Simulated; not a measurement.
# Al2Er4, a composed functional: a self-consistent calculation at fixed positions

Program: an electronic-structure code (development build), plane waves with its own PAW datasets. The cell is a known structure type with other elements put in, at an estimated volume. It was generated, and needn't be a real material.

## Input

Lengths are in Å, energies in eV and positions fractional. Keys for the starting density, mixing and convergence are left out.

```yaml
crystal:
  lattice:
    - [5.9314, 0.0, 0.0]
    - [0.0, 6.19979, 0.0]
    - [0.0, 0.0, 3.909535]
  atoms:
    - { symbol: Al, position: [0.0, 0.0, 0.0] }
    - { symbol: Al, position: [0.5, 0.5, 0.5] }
    - { symbol: Er, position: [0.2636, 0.3417, 0.0] }
    - { symbol: Er, position: [0.7364, 0.6583, 0.0] }
    - { symbol: Er, position: [0.7636, 0.1583, 0.5] }
    - { symbol: Er, position: [0.2364, 0.8417, 0.5] }
kpoints:
  mp_grid: { grid: [3, 3, 5], shift: [0.5, 0.5, 0.5] }
magnetization:
  spin_polarized: false
scf:
  occupations: { method: fermi_dirac }
  lower_state_search: standard
hamiltonian:
  pseudopotentials: { kind: paw }
  xc: { exchange: r2scan, correlation: pbesol }
basis:
  ecutwfc: 500
```

## Result

- Free energy: -49511.5649 eV per cell, -8251.9275 eV per atom (its zero depends on the PAW datasets)
- Energy extrapolated to zero smearing: -49510.9016 eV per cell
- Valence electrons: 94
- k-points at the start of the run: 12
- Spin: not polarised

Electrons near each atom are the smooth valence density's integral over a sphere (radii in Å: Al 1.40, Er 1.40). The spheres may overlap, only waves up to 11 Å⁻¹ are summed, and the values aren't ionic charges.

| Atom | Electrons |
|---|---|
| Al 1 | 2.72 |
| Al 2 | 2.72 |
| Er 3 | 20.17 |
| Er 4 | 20.17 |
| Er 5 | 20.17 |
| Er 6 | 20.17 |

Long-wave Fourier components of the smooth valence density, as its integral over the cell times exp(-iG·r), in electrons:

| h k l | d, Å | Re | Im |
|---|---|---|---|
| 1 1 0 | 4.286 | 6.48 | 0.00 |
| 1 -1 0 | 4.286 | 6.48 | 0.00 |
| 0 1 1 | 3.307 | -31.8 | 0.00 |
| 0 1 -1 | 3.307 | -31.8 | 0.00 |
| 1 0 1 | 3.264 | -3.75 | 0.00 |
| 1 0 -1 | 3.264 | -3.75 | 0.00 |
| 0 2 0 | 3.100 | -22.9 | 0.00 |
| 2 0 0 | 2.966 | -55.8 | 0.00 |
| 1 1 1 | 2.888 | -47.3 | 0.00 |
| 1 1 -1 | 2.888 | -47.3 | 0.00 |
| 1 -1 1 | 2.888 | 47.3 | 0.00 |
| 1 -1 -1 | 2.888 | 47.3 | 0.00 |
| 1 2 0 | 2.747 | 49.7 | 0.00 |
| 1 -2 0 | 2.747 | -49.7 | 0.00 |

This state isn't known to be the ground state.
